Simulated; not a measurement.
# Y2C2Nb2, revPBE0: a self-consistent calculation at fixed positions

Program: an electronic-structure code (development build), plane waves with its own PAW datasets. The cell is a known structure type with other elements put in, then strained and with its atoms displaced. It was generated, and needn't be a real material.

## Input

Lengths are in Å, energies in eV and positions fractional. Keys for the starting density, mixing and convergence are left out.

```yaml
crystal:
  lattice:
    - [-0.000528, 3.389811, -0.002466]
    - [3.143386, -1.695395, -0.00148]
    - [0.48217, 0.006557, -9.118246]
  atoms:
    - { symbol: "Y", position: [0.14436, 0.297682, 0.861612] }
    - { symbol: "Y", position: [0.858703, 0.709214, 0.133732] }
    - { symbol: C, position: [0.423077, 0.846994, 0.970382] }
    - { symbol: C, position: [0.576214, 0.156364, 0.030838] }
    - { symbol: Nb, position: [0.184235, 0.348403, 0.33013] }
    - { symbol: Nb, position: [0.823573, 0.6545, 0.665345] }
kpoints:
  mp_grid: { grid: [4, 4, 1], shift: [0, 0, 0] }
magnetization:
  spin_polarized: false
scf:
  occupations: { method: methfessel_paxton, width: 0.0184 }
hamiltonian:
  pseudopotentials: { kind: paw }
  xc: revpbe0
basis:
  ecutwfc: 420
```

## Result

The hybrid ran on the mesh above. Its free energy and density were then corrected to a 6×6×2 mesh, by adding the change that a revPBE run showed between the two meshes.

- Free energy: -17316.0086 eV per cell, -2886.0014 eV per atom (its zero depends on the PAW datasets)
- Valence electrons: 56
- k-points at the start of the run: 10
- Spin: not polarised

Electrons near each atom are the smooth valence density's integral over a sphere (radii in Å: Y 1.40, C 1.06, Nb 1.40). The spheres may overlap, only waves up to 11 Å⁻¹ are summed, and the values aren't ionic charges.

| Atom | Electrons |
|---|---|
| Y 1 | 9.82 |
| Y 2 | 9.88 |
| C 3 | 5.00 |
| C 4 | 5.00 |
| Nb 5 | 11.16 |
| Nb 6 | 11.17 |

Long-wave Fourier components of the smooth valence density, as its integral over the cell times exp(-iG·r), in electrons:

| h k l | d, Å | Re | Im |
|---|---|---|---|
| 0 0 1 | 9.118 | 8.71 | 0.00 |
| 0 0 2 | 4.559 | -5.86 | -0.39 |
| 0 1 0 | 3.139 | -8.36 | 0.10 |
| 0 0 3 | 3.039 | 8.65 | 0.13 |
| 0 1 1 | 3.018 | 1.74 | -0.08 |
| 1 -1 0 | 2.983 | 8.45 | -0.10 |
| 1 0 0 | 2.982 | 7.90 | -0.19 |
| 0 1 -1 | 2.920 | 6.80 | 0.02 |
| 1 0 1 | 2.857 | -6.19 | 0.18 |
| 1 -1 -1 | 2.856 | -6.17 | 0.29 |
| 1 -1 1 | 2.815 | -0.41 | -0.12 |
| 1 0 -1 | 2.812 | 1.04 | -0.26 |
| 0 1 2 | 2.652 | 21.3 | 0.28 |
| 1 0 2 | 2.527 | 9.34 | 0.13 |

This state isn't known to be the ground state.
